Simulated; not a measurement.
# Sc10Sn6, a composed functional: a self-consistent calculation at fixed positions

Program: an electronic-structure code (development build), plane waves with its own PAW datasets. The cell is a known structure type with other elements put in, at an estimated volume, with no exact symmetry. It was generated, and needn't be a real material.

## Input

Lengths are in Å, energies in eV and positions fractional. Keys for the starting density, mixing and convergence are left out.

```yaml
crystal:
  lattice:
    - [8.35332649, 0.10833478, 0.02198509]
    - [-4.08284255, 6.98024219, 0.04212615]
    - [0.01594328, 0.0444799, 6.06156764]
  atoms:
    - { symbol: Sc, position: [0.20277, 0.981009, 0.2593] }
    - { symbol: Sc, position: [0.212099, 0.239776, 0.768416] }
    - { symbol: Sc, position: [0.971034, 0.24031, 0.253549] }
    - { symbol: Sc, position: [0.815453, 0.039925, 0.787418] }
    - { symbol: Sc, position: [0.775771, 0.741624, 0.285462] }
    - { symbol: Sc, position: [0.044182, 0.797039, 0.766877] }
    - { symbol: Sc, position: [0.324485, 0.675692, 0.974118] }
    - { symbol: Sc, position: [0.636947, 0.348743, 0.522934] }
    - { symbol: Sc, position: [0.655096, 0.318546, 0.944128] }
    - { symbol: Sc, position: [0.305152, 0.661338, 0.521592] }
    - { symbol: Sn, position: [0.632532, 0.018689, 0.243298] }
    - { symbol: Sn, position: [0.554091, 0.567327, 0.699499] }
    - { symbol: Sn, position: [0.00709, 0.596756, 0.254361] }
    - { symbol: Sn, position: [0.444104, 0.040451, 0.723283] }
    - { symbol: Sn, position: [0.341025, 0.372082, 0.26834] }
    - { symbol: Sn, position: [0.015954, 0.399276, 0.658493] }
kpoints:
  mp_grid: { grid: [3, 3, 3], shift: [0.0, 0.5, 0.0] }
magnetization:
  spin_polarized: false
scf:
  occupations: { method: fermi_dirac }
  lower_state_search: "off"
hamiltonian:
  pseudopotentials: { kind: paw }
  xc: { exchange: r2scan, correlation: pbe }
basis:
  ecutwfc: 500
```

## Result

- Free energy: -57638.4519 eV per cell, -3602.4032 eV per atom (its zero depends on the PAW datasets)
- Energy extrapolated to zero smearing: -57638.3031 eV per cell
- Valence electrons: 194
- k-points at the start of the run: 14
- Spin: not polarised

Electrons near each atom are the smooth valence density's integral over a sphere (radii in Å: Sc 1.40, Sn 1.40). The spheres may overlap, only waves up to 11 Å⁻¹ are summed, and the values aren't ionic charges.

| Atom | Electrons |
|---|---|
| Sc 1 | 9.45 |
| Sc 2 | 9.60 |
| Sc 3 | 9.75 |
| Sc 4 | 9.47 |
| Sc 5 | 9.41 |
| Sc 6 | 9.37 |
| Sc 7 | 9.51 |
| Sc 8 | 9.93 |
| Sc 9 | 9.68 |
| Sc 10 | 9.86 |
| Sn 11 | 12.50 |
| Sn 12 | 12.64 |
| Sn 13 | 12.65 |
| Sn 14 | 12.68 |
| Sn 15 | 12.50 |
| Sn 16 | 12.78 |

Long-wave Fourier components of the smooth valence density, as the integral over the cell of the density times exp(-iG·r), in electrons:

| h k l | d, Å | Re | Im |
|---|---|---|---|
| 1 0 0 | 7.265 | -3.78 | -6.86 |
| 1 -1 0 | 7.099 | -12.7 | 3.57 |
| 0 1 0 | 7.032 | -12.5 | -10.3 |
| 0 0 1 | 6.061 | -12.7 | 4.59 |
| 1 0 1 | 4.682 | 3.60 | -9.41 |
| 1 0 -1 | 4.627 | -2.68 | 12.1 |
| 0 1 1 | 4.625 | 17.4 | -0.65 |
| 1 -1 -1 | 4.617 | -2.71 | 0.96 |
| 1 -1 1 | 4.602 | 0.18 | -0.19 |
| 0 1 -1 | 4.558 | 6.13 | 2.32 |
| 2 -1 0 | 4.176 | -5.05 | 2.29 |
| 1 1 0 | 4.135 | 2.26 | 11.5 |
| 1 -2 0 | 4.043 | -14.1 | -0.09 |
| 2 0 0 | 3.632 | 3.60 | -8.01 |

This state isn't known to be the ground state.
